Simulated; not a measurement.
# Cu3SbS4, r2SCAN: a self-consistent calculation at fixed positions

Program: an electronic-structure code (development build), plane waves with its own PAW datasets. The cell is a known structure type with other elements put in, then strained and with its atoms displaced. It was generated, and needn't be a real material.

## Input

Lengths are in Å, energies in eV and positions fractional. Keys for the starting density, mixing and convergence are left out.

```yaml
crystal:
  lattice:
    - [0.057539, 5.375831, -0.029123]
    - [5.418489, 0.057539, -0.020523]
    - [2.758461, 2.7457, -5.499853]
  atoms:
    - { symbol: Cu, position: [0.486637, 0.488806, 0.987609] }
    - { symbol: Sb, position: [0.987629, 0.009054, 0.003625] }
    - { symbol: S, position: [0.617341, 0.654691, 0.248169] }
    - { symbol: S, position: [0.389344, 0.874204, 0.711324] }
    - { symbol: S, position: [0.106397, 0.121947, 0.26581] }
    - { symbol: S, position: [0.875186, 0.370542, 0.731233] }
    - { symbol: Cu, position: [0.765637, 0.250622, 0.489944] }
    - { symbol: Cu, position: [0.226382, 0.78442, 0.501645] }
kpoints:
  mp_grid: { grid: [4, 4, 4], shift: [0.0, 0.5, 0.5] }
magnetization:
  spin_polarized: false
scf:
  occupations: { method: fermi_dirac, width: 0.0908 }
  lower_state_search: "off"
hamiltonian:
  pseudopotentials: { kind: paw }
  xc: r2scan
basis:
  ecutwfc: 500
```

## Result

- Free energy: -30017.9540 eV per cell, -3752.2443 eV per atom (its zero depends on the PAW datasets)
- Energy extrapolated to zero smearing: -30017.9482 eV per cell
- Valence electrons: 96
- k-points at the start of the run: 32
- Spin: not polarised

Electrons near each atom are the smooth valence density's integral over a sphere (radii in Å: Cu 1.40, Sb 1.40, S 1.32). The spheres may overlap, only waves up to 11 Å⁻¹ are summed, and the values aren't ionic charges.

| Atom | Electrons |
|---|---|
| Cu 1 | 18.49 |
| Sb 2 | 13.26 |
| S 3 | 5.46 |
| S 4 | 5.44 |
| S 5 | 5.60 |
| S 6 | 5.49 |
| Cu 7 | 18.79 |
| Cu 8 | 18.91 |

Long-wave Fourier components of the smooth valence density, as the integral over the cell of the density times exp(-iG·r), in electrons:

| h k l | d, Å | Re | Im |
|---|---|---|---|
| 0 0 1 | 5.475 | -7.17 | 0.03 |
| 0 1 1 | 4.870 | -9.95 | -3.71 |
| 1 0 1 | 4.845 | -8.03 | -1.99 |
| 0 1 0 | 4.841 | -0.91 | -1.71 |
| 1 0 0 | 4.805 | -1.19 | 0.11 |
| 1 1 1 | 3.857 | -6.07 | 7.01 |
| 1 -1 0 | 3.776 | -4.74 | -0.96 |
| 1 1 2 | 3.172 | 51.8 | 14.5 |
| 1 1 0 | 3.134 | 53.1 | -11.2 |
| 1 -1 1 | 3.111 | 53.7 | -3.96 |
| 1 -1 -1 | 3.105 | 52.2 | 14.3 |
| 0 1 2 | 3.037 | 0.29 | -4.74 |
| 1 0 2 | 3.034 | -4.14 | -2.63 |
| 0 1 -1 | 3.017 | -8.86 | 0.51 |

This state isn't known to be the ground state.
